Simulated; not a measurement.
# Cs4As6, PBE0: a self-consistent calculation at fixed positions

Program: an electronic-structure code (development build), plane waves with its own PAW datasets. The cell is a known structure type with other elements put in, at an estimated volume. It was generated, and needn't be a real material.

## Input

Lengths are in Å, energies in eV and positions fractional. Keys for the starting density, mixing and convergence are left out.

```yaml
crystal:
  lattice:
    - [-5.008659, 0.0, 4.680844]
    - [5.008659, 0.0, 4.680844]
    - [0.0, 7.600007, 4.680844]
  atoms:
    - { symbol: Cs, position: [0.718, 0.282, 0.0] }
    - { symbol: Cs, position: [0.282, 0.718, 0.0] }
    - { symbol: Cs, position: [0.75, 0.25, 0.5] }
    - { symbol: Cs, position: [0.25, 0.75, 0.5] }
    - { symbol: As, position: [0.1333, 0.1333, 0.147] }
    - { symbol: As, position: [0.2803, 0.2803, 0.853] }
    - { symbol: As, position: [0.8667, 0.8667, 0.853] }
    - { symbol: As, position: [0.7197, 0.7197, 0.147] }
    - { symbol: As, position: [0.8519, 0.8519, 0.2962] }
    - { symbol: As, position: [0.1481, 0.1481, 0.7038] }
kpoints:
  mp_grid: { grid: [2, 2, 1], shift: [0, 0, 0] }
magnetization:
  spin_polarized: false
scf:
  occupations: { method: fermi_dirac }
hamiltonian:
  pseudopotentials: { kind: paw }
  xc: pbe0
basis:
  ecutwfc: 420
```

## Result

The hybrid ran on the mesh above. Its free energy and density were then corrected to a 3×3×3 mesh, by adding the change that a PBE run showed between the two meshes.

- Free energy: -51846.1297 eV per cell, -5184.6130 eV per atom (its zero depends on the PAW datasets)
- Valence electrons: 126
- k-points at the start of the run: 3
- Spin: not polarised

Electrons near each atom are the smooth valence density's integral over a sphere (radii in Å: Cs 1.40, As 1.40). The spheres may overlap, only waves up to 11 Å⁻¹ are summed, and the values aren't ionic charges.

| Atom | Electrons |
|---|---|
| Cs 1 | 6.72 |
| Cs 2 | 6.72 |
| Cs 3 | 6.70 |
| Cs 4 | 6.70 |
| As 5 | 14.36 |
| As 6 | 14.36 |
| As 7 | 14.36 |
| As 8 | 14.36 |
| As 9 | 14.34 |
| As 10 | 14.34 |

Long-wave Fourier components of the smooth valence density, as its integral over the cell times exp(-iG·r), in electrons:

| h k l | d, Å | Re | Im |
|---|---|---|---|
| 0 0 1 | 7.600 | 25.9 | 0.00 |
| 0 1 0 | 6.237 | 26.5 | 0.00 |
| 0 1 1 | 6.237 | 26.5 | 0.00 |
| 1 0 0 | 6.237 | 26.5 | 0.00 |
| 1 0 1 | 6.237 | 26.5 | 0.00 |
| 1 -1 0 | 5.009 | 54.4 | 0.00 |
| 1 1 1 | 4.681 | -18.1 | 0.00 |
| 1 -1 -1 | 4.182 | 22.6 | 0.00 |
| 1 -1 1 | 4.182 | 22.6 | 0.00 |
| 0 1 2 | 4.071 | -22.0 | 0.00 |
| 0 1 -1 | 4.071 | -22.0 | 0.00 |
| 1 0 2 | 4.071 | -22.0 | 0.00 |
| 1 0 -1 | 4.071 | -22.0 | 0.00 |
| 1 1 0 | 3.986 | -12.8 | 0.00 |

This state isn't known to be the ground state.
